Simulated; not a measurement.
# F8Ba2Cu2, revPBE: a self-consistent calculation at fixed positions

Program: an electronic-structure code (development build), plane waves with its own PAW datasets. The cell is a slab in vacuum. It was generated, and needn't be a real material.

## Input

Lengths are in Å, energies in eV and positions fractional. Keys for the starting density, mixing and convergence are left out.

```yaml
crystal:
  lattice:
    - [4.467925, 0.0, 0.0]
    - [2.436662, 6.640548, 0.0]
    - [0.0, 0.0, 21.22004631]
  atoms:
    - { symbol: F, position: [0.913201, 0.137294, 0.40416423] }
    - { symbol: F, position: [0.041119, 0.855489, 0.53388137] }
    - { symbol: F, position: [0.484231, 0.034872, 0.58329487] }
    - { symbol: F, position: [0.490247, 0.9417, 0.45378461] }
    - { symbol: F, position: [0.271499, 0.375626, 0.59943537] }
    - { symbol: F, position: [0.6754, 0.596076, 0.46719025] }
    - { symbol: F, position: [0.371555, 0.320361, 0.4617384] }
    - { symbol: F, position: [0.692926, 0.646878, 0.59062727] }
    - { symbol: Ba, position: [0.14237, 0.743811, 0.40056463] }
    - { symbol: Ba, position: [0.779316, 0.250988, 0.53873713] }
    - { symbol: Cu, position: [0.402826, 0.196279, 0.40436664], spin: 1.0 }
    - { symbol: Cu, position: [0.549644, 0.815187, 0.53097237], spin: -1.0 }
kpoints:
  mp_grid: { grid: [4, 3, 1], shift: [0.5, 0.5, 0.0] }
magnetization:
  spin_polarized: true
scf:
  occupations: { method: fermi_dirac, width: 0.1241 }
hamiltonian:
  pseudopotentials: { kind: paw }
  xc: revpbe
efield:
  axis: 3
  dipole_correction: true
basis:
  ecutwfc: 420
```

## Result

- Free energy: -31650.3624 eV per cell, -2637.5302 eV per atom (its zero depends on the PAW datasets)
- Energy extrapolated to zero smearing: -31650.2367 eV per cell
- Valence electrons: 114
- k-points at the start of the run: 6
- Spin: collinear
- Total spin moment of the cell: about -0.7 μB

Electrons near each atom are the smooth valence density's integral over a sphere (radii in Å: F 0.96, Ba 1.40, Cu 1.40). The spheres may overlap, only waves up to 11 Å⁻¹ are summed, and the values aren't ionic charges. The spin moments are the program's own, from other spheres that don't overlap.

| Atom | Electrons | Spin moment, μB |
|---|---|---|
| F 1 | 6.66 | 0.00 |
| F 2 | 6.66 | -0.07 |
| F 3 | 6.66 | -0.01 |
| F 4 | 6.78 | -0.02 |
| F 5 | 6.56 | 0.26 |
| F 6 | 6.71 | -0.03 |
| F 7 | 7.11 | -0.01 |
| F 8 | 6.70 | -0.10 |
| Ba 9 | 7.32 | 0.00 |
| Ba 10 | 7.41 | 0.00 |
| Cu 11 | 20.36 | -0.05 |
| Cu 12 | 19.69 | -0.54 |

Long-wave Fourier components of the smooth valence density, as the integral over the cell of the density times exp(-iG·r), in electrons:

| h k l | d, Å | Re | Im |
|---|---|---|---|
| 0 0 1 | 21.220 | -102 | -6.35 |
| 0 0 2 | 10.610 | 70.0 | 8.88 |
| 0 0 3 | 7.073 | -30.1 | -6.10 |
| 0 1 0 | 6.641 | 16.6 | -1.31 |
| 0 1 1 | 6.338 | -25.2 | -6.37 |
| 0 1 -1 | 6.338 | -5.13 | 3.90 |
| 0 1 2 | 5.629 | 28.8 | 15.2 |
| 0 1 -2 | 5.629 | -6.37 | 0.57 |
| 0 0 4 | 5.305 | -4.71 | -0.69 |
| 0 1 3 | 4.841 | -26.9 | -20.9 |
| 0 1 -3 | 4.841 | 15.1 | -11.1 |
| 1 1 0 | 4.272 | -25.4 | -0.63 |
| 0 0 5 | 4.244 | 25.3 | 8.53 |
| 1 0 0 | 4.194 | -35.3 | -1.91 |

This state isn't known to be the ground state.
